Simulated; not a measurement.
# Li2K2Se2, r2SCAN: a self-consistent calculation at fixed positions

Program: an electronic-structure code (development build), plane waves with its own PAW datasets. The cell is a slab in vacuum. It was generated, and needn't be a real material.

## Input

Lengths are in Å, energies in eV and positions fractional. Keys for the starting density, mixing and convergence are left out.

```yaml
crystal:
  lattice:
    - [4.508001, 0.0, 0.0]
    - [-0.015145, -4.517508, 0.0]
    - [0.0, 0.0, 22.89432598]
  atoms:
    - { symbol: Li, position: [0.244548, 0.755198, 0.62712442] }
    - { symbol: Li, position: [0.741795, 0.251853, 0.62872897] }
    - { symbol: K, position: [0.247328, 0.256852, 0.51720756] }
    - { symbol: K, position: [0.755882, 0.751708, 0.4223494] }
    - { symbol: Se, position: [0.254729, 0.253142, 0.37127103] }
    - { symbol: Se, position: [0.756392, 0.75089, 0.56567202] }
kpoints:
  mp_grid: { grid: [4, 4, 1], shift: [0.0, 0.0, 0.0] }
magnetization:
  spin_polarized: false
scf:
  occupations: { method: cold, width: 0.0585 }
  lower_state_search: "off"
hamiltonian:
  pseudopotentials: { kind: paw }
  xc: r2scan
efield:
  axis: 3
  dipole_correction: true
basis:
  ecutwfc: 500
```

## Result

- Free energy: -14455.4253 eV per cell, -2409.2375 eV per atom (its zero depends on the PAW datasets)
- Energy extrapolated to zero smearing: -14455.4228 eV per cell
- Valence electrons: 56
- k-points at the start of the run: 10
- Spin: not polarised

Electrons near each atom are the smooth valence density's integral over a sphere (radii in Å: Li 1.40, K 1.40, Se 1.40). The spheres may overlap, only waves up to 11 Å⁻¹ are summed, and the values aren't ionic charges.

| Atom | Electrons |
|---|---|
| Li 1 | 2.49 |
| Li 2 | 2.47 |
| K 3 | 7.84 |
| K 4 | 7.83 |
| Se 5 | 14.76 |
| Se 6 | 15.07 |

Long-wave Fourier components of the smooth valence density, as the integral over the cell of the density times exp(-iG·r), in electrons:

| h k l | d, Å | Re | Im |
|---|---|---|---|
| 0 0 1 | 22.894 | -46.2 | -4.16 |
| 0 0 2 | 11.447 | 22.6 | 3.77 |
| 0 0 3 | 7.631 | 1.99 | 2.50 |
| 0 0 4 | 5.724 | -16.3 | -11.6 |
| 0 0 5 | 4.579 | 17.2 | 18.1 |
| 0 1 0 | 4.518 | -0.36 | 0.05 |
| 1 0 0 | 4.508 | 0.46 | 0.02 |
| 0 1 1 | 4.432 | -10.9 | -2.15 |
| 0 1 -1 | 4.432 | 11.5 | -2.53 |
| 1 0 1 | 4.423 | -11.8 | -1.91 |
| 1 0 -1 | 4.423 | 10.7 | -2.66 |
| 0 1 2 | 4.202 | 15.9 | 6.62 |
| 0 1 -2 | 4.202 | -16.2 | 7.10 |
| 1 0 2 | 4.194 | 16.7 | 6.19 |

This state isn't known to be the ground state.
